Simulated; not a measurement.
# TeS, PBE: a self-consistent calculation at fixed positions

Program: an electronic-structure code (development build), plane waves with its own PAW datasets. The cell is a known structure type with other elements put in, then strained and with its atoms displaced. It was generated, and needn't be a real material.

## Input

Lengths are in Å, energies in eV and positions fractional. Keys for the starting density, mixing and convergence are left out.

```yaml
crystal:
  lattice:
    - [0.000801, 2.767759, 2.761533]
    - [2.762156, 0.004936, 2.757397]
    - [2.768368, 2.769835, -0.001275]
  atoms:
    - { symbol: Te, position: [0.505288, 0.521998, 0.481245] }
    - { symbol: S, position: [0.982558, 0.018311, 0.003283] }
kpoints:
  mp_grid: { grid: [6, 6, 6], shift: [0.5, 0.5, 0.5] }
magnetization:
  spin_polarized: false
scf:
  occupations: { method: gaussian, width: 0.0136 }
  lower_state_search: "off"
hamiltonian:
  pseudopotentials: { kind: paw }
  xc: pbe
basis:
  ecutwfc: 420
```

## Result

- Free energy: -7881.1773 eV per cell, -3940.5886 eV per atom (its zero depends on the PAW datasets)
- Energy extrapolated to zero smearing: -7881.1771 eV per cell
- Valence electrons: 22
- k-points at the start of the run: 108
- Spin: not polarised

Electrons near each atom are the smooth valence density's integral over a sphere (radii in Å: Te 1.40, S 1.32). The spheres may overlap, only waves up to 11 Å⁻¹ are summed, and the values aren't ionic charges.

| Atom | Electrons |
|---|---|
| Te 1 | 14.04 |
| S 2 | 5.28 |

Long-wave Fourier components of the smooth valence density, as its integral over the cell times exp(-iG·r), in electrons:

| h k l | d, Å | Re | Im |
|---|---|---|---|
| 0 0 1 | 3.195 | -6.93 | -1.20 |
| 1 1 1 | 3.193 | -6.96 | 0.45 |
| 1 0 0 | 3.192 | -7.00 | 0.62 |
| 0 1 0 | 3.185 | -6.91 | 1.03 |
| 1 0 1 | 2.766 | 10.9 | 0.93 |
| 0 1 1 | 2.765 | 10.9 | -0.48 |
| 1 1 0 | 2.760 | 10.8 | -1.49 |
| 1 1 2 | 1.958 | 6.51 | 0.34 |
| 1 0 -1 | 1.955 | 6.45 | -0.78 |
| 2 1 1 | 1.955 | 6.48 | -0.45 |
| 1 -1 0 | 1.953 | 6.45 | 0.76 |
| 0 1 -1 | 1.953 | 6.31 | -1.54 |
| 1 2 1 | 1.951 | 6.37 | -1.20 |
| 2 1 2 | 1.669 | -4.39 | -0.13 |

This state isn't known to be the ground state.
